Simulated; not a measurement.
# Yb2Br4, revPBE with spin-orbit coupling: a self-consistent calculation at fixed positions

Program: an electronic-structure code (development build), plane waves with its own PAW datasets. The cell matches entry 1534245 of the Crystallography Open Database, at 1.018 times its volume per atom.

## Input

Lengths are in Å, energies in eV and positions fractional. Keys for the starting density, mixing and convergence are left out.

```yaml
crystal:
  lattice:
    - [6.668845, 0.0, 0.0]
    - [0.0, 6.970602, 0.0]
    - [0.0, 0.0, 4.395603]
  atoms:
    - { symbol: Yb, position: [0.0, 0.0, 0.0] }
    - { symbol: Yb, position: [0.5, 0.5, 0.5] }
    - { symbol: Br, position: [0.2636, 0.3417, 0.0] }
    - { symbol: Br, position: [0.7364, 0.6583, 0.0] }
    - { symbol: Br, position: [0.7636, 0.1583, 0.5] }
    - { symbol: Br, position: [0.2364, 0.8417, 0.5] }
kpoints:
  mp_grid: { grid: [3, 3, 4], shift: [0.0, 0.0, 0.5] }
magnetization:
  noncollinear: true
  spin_orbit: true
scf:
  occupations: { method: fermi_dirac }
hamiltonian:
  pseudopotentials: { kind: paw_fr }
  xc: revpbe
basis:
  ecutwfc: 420
```

## Result

- Free energy: -38802.4377 eV per cell, -6467.0730 eV per atom (its zero depends on the PAW datasets)
- Energy extrapolated to zero smearing: -38802.4200 eV per cell
- Valence electrons: 76
- k-points at the start of the run: 8
- Spin: spinor wavefunctions, with every site's spin moment under 0.01 μB

Electrons near each atom are the smooth valence density's integral over a sphere (radii in Å: Yb 1.40, Br 1.40). The spheres may overlap, only waves up to 11 Å⁻¹ are summed, and the values aren't ionic charges.

| Atom | Electrons |
|---|---|
| Yb 1 | 22.03 |
| Yb 2 | 22.03 |
| Br 3 | 6.15 |
| Br 4 | 6.15 |
| Br 5 | 6.15 |
| Br 6 | 6.15 |

Long-wave Fourier components of the smooth valence density, as its integral over the cell times exp(-iG·r), in electrons:

| h k l | d, Å | Re | Im |
|---|---|---|---|
| 1 1 0 | 4.819 | 41.1 | 0.00 |
| 1 -1 0 | 4.819 | 41.1 | 0.00 |
| 0 1 1 | 3.718 | 28.0 | 0.00 |
| 0 1 -1 | 3.718 | 28.0 | 0.00 |
| 1 0 1 | 3.670 | 35.1 | 0.00 |
| 1 0 -1 | 3.670 | 35.1 | 0.00 |
| 0 2 0 | 3.485 | 29.8 | 0.00 |
| 2 0 0 | 3.334 | 21.5 | 0.00 |
| 1 1 1 | 3.248 | -11.1 | 0.00 |
| 1 1 -1 | 3.248 | -11.1 | 0.00 |
| 1 -1 1 | 3.248 | 11.1 | 0.00 |
| 1 -1 -1 | 3.248 | 11.1 | 0.00 |
| 1 2 0 | 3.089 | 11.1 | 0.00 |
| 1 -2 0 | 3.089 | -11.1 | 0.00 |

This state isn't known to be the ground state.
